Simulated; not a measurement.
# N8, PBE: a self-consistent calculation at fixed positions

Program: an electronic-structure code (development build), plane waves with its own PAW datasets. The cell is strained, with displaced atoms. It was generated, and needn't be a real material.

## Input

Lengths are in Å, energies in eV and positions fractional. Keys for the starting density, mixing and convergence are left out.

```yaml
crystal:
  lattice:
    - [5.73930447, -0.03740589, 0.0134877]
    - [-0.03740589, 5.73732752, 0.0152126]
    - [0.0134877, 0.0152126, 5.77283425]
  atoms:
    - { symbol: "N", position: [0.04840325, 0.05523438, 0.05254153] }
    - { symbol: "N", position: [0.45101025, 0.94829528, 0.55220515] }
    - { symbol: "N", position: [0.5520222, 0.44646509, 0.94543072] }
    - { symbol: "N", position: [0.94179477, 0.5484363, 0.44224763] }
    - { symbol: "N", position: [0.94716111, 0.9451933, 0.94023325] }
    - { symbol: "N", position: [0.55675219, 0.05290427, 0.44508666] }
    - { symbol: "N", position: [0.44264616, 0.55447103, 0.04891711] }
    - { symbol: "N", position: [0.05168986, 0.45030497, 0.5492922] }
kpoints:
  mp_grid: { grid: [3, 3, 3], shift: [0.0, 0.0, 0.5] }
magnetization:
  spin_polarized: false
scf:
  occupations: { method: fermi_dirac, width: 0.0181 }
  lower_state_search: "off"
hamiltonian:
  pseudopotentials: { kind: paw }
  xc: pbe
basis:
  ecutwfc: 420
```

## Result

- Free energy: -3071.5931 eV per cell, -383.9491 eV per atom (its zero depends on the PAW datasets)
- Energy extrapolated to zero smearing: -3071.5931 eV per cell
- Valence electrons: 40
- k-points at the start of the run: 14
- Spin: not polarised

Electrons near each atom are the smooth valence density's integral over a sphere (radii in Å: N 1.02). The spheres may overlap, only waves up to 11 Å⁻¹ are summed, and the values aren't ionic charges.

| Atom | Electrons |
|---|---|
| N 1 | 5.63 |
| N 2 | 5.74 |
| N 3 | 5.64 |
| N 4 | 5.72 |
| N 5 | 5.63 |
| N 6 | 5.74 |
| N 7 | 5.64 |
| N 8 | 5.72 |

Long-wave Fourier components of the smooth valence density, as its integral over the cell times exp(-iG·r), in electrons:

| h k l | d, Å | Re | Im |
|---|---|---|---|
| 0 0 1 | 5.773 | -0.02 | 0.04 |
| 1 0 0 | 5.739 | 0.04 | 0.35 |
| 0 1 0 | 5.737 | -0.08 | -0.05 |
| 1 -1 0 | 4.084 | -0.17 | 0.30 |
| 0 1 1 | 4.080 | -0.19 | 0.24 |
| 1 0 1 | 4.080 | 0.08 | -0.46 |
| 1 0 -1 | 4.060 | -0.02 | -0.21 |
| 0 1 -1 | 4.058 | 0.10 | -0.09 |
| 1 1 0 | 4.031 | -0.02 | 0.16 |
| 1 -1 -1 | 3.335 | 23.4 | -0.30 |
| 1 -1 1 | 3.333 | 23.5 | 0.58 |
| 1 1 1 | 3.316 | 23.3 | 0.53 |
| 1 1 -1 | 3.294 | 23.5 | -0.24 |
| 0 0 2 | 2.886 | 19.3 | 0.73 |

This state isn't known to be the ground state.
